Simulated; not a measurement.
# RbPt3, r2SCAN: a self-consistent calculation at fixed positions

Program: an electronic-structure code (development build), plane waves with its own PAW datasets. The cell is a known structure type with other elements put in, at an estimated volume. It was generated, and needn't be a real material.

## Input

Lengths are in Å, energies in eV and positions fractional. Keys for the starting density, mixing and convergence are left out.

```yaml
crystal:
  lattice:
    - [4.442588, 0.0, 0.0]
    - [0.0, 4.442588, 0.0]
    - [0.0, 0.0, 4.442588]
  atoms:
    - { symbol: Rb, position: [0.0, 0.0, 0.0] }
    - { symbol: Pt, position: [0.0, 0.5, 0.5] }
    - { symbol: Pt, position: [0.5, 0.0, 0.5] }
    - { symbol: Pt, position: [0.5, 0.5, 0.0] }
kpoints:
  mp_grid: { grid: [4, 4, 4], shift: [0.0, 0.0, 0.0] }
magnetization:
  spin_polarized: false
scf:
  occupations: { method: methfessel_paxton, width: 0.038 }
  lower_state_search: "off"
hamiltonian:
  pseudopotentials: { kind: paw }
  xc: r2scan
basis:
  ecutwfc: 500
```

## Result

- Free energy: -40885.1268 eV per cell, -10221.2817 eV per atom (its zero depends on the PAW datasets)
- Energy extrapolated to zero smearing: -40885.1264 eV per cell
- Valence electrons: 63
- k-points at the start of the run: 10
- Spin: not polarised

Electrons near each atom are the smooth valence density's integral over a sphere (radii in Å: Rb 1.40, Pt 1.40). The spheres may overlap, only waves up to 11 Å⁻¹ are summed, and the values aren't ionic charges.

| Atom | Electrons |
|---|---|
| Rb 1 | 7.65 |
| Pt 2 | 16.65 |
| Pt 3 | 16.65 |
| Pt 4 | 16.65 |

Long-wave Fourier components of the smooth valence density, as its integral over the cell times exp(-iG·r), in electrons:

| h k l | d, Å | Re | Im |
|---|---|---|---|
| 0 0 1 | 4.443 | -8.03 | 0.00 |
| 0 1 0 | 4.443 | -8.03 | 0.00 |
| 1 0 0 | 4.443 | -8.03 | 0.00 |
| 0 1 1 | 3.141 | -6.92 | 0.00 |
| 0 1 -1 | 3.141 | -6.92 | 0.00 |
| 1 0 1 | 3.141 | -6.92 | 0.00 |
| 1 0 -1 | 3.141 | -6.92 | 0.00 |
| 1 1 0 | 3.141 | -6.92 | 0.00 |
| 1 -1 0 | 3.141 | -6.92 | 0.00 |
| 1 1 1 | 2.565 | 30.9 | 0.00 |
| 1 1 -1 | 2.565 | 30.9 | 0.00 |
| 1 -1 1 | 2.565 | 30.9 | 0.00 |
| 1 -1 -1 | 2.565 | 30.9 | 0.00 |
| 0 0 2 | 2.221 | 25.3 | 0.00 |

This state isn't known to be the ground state.
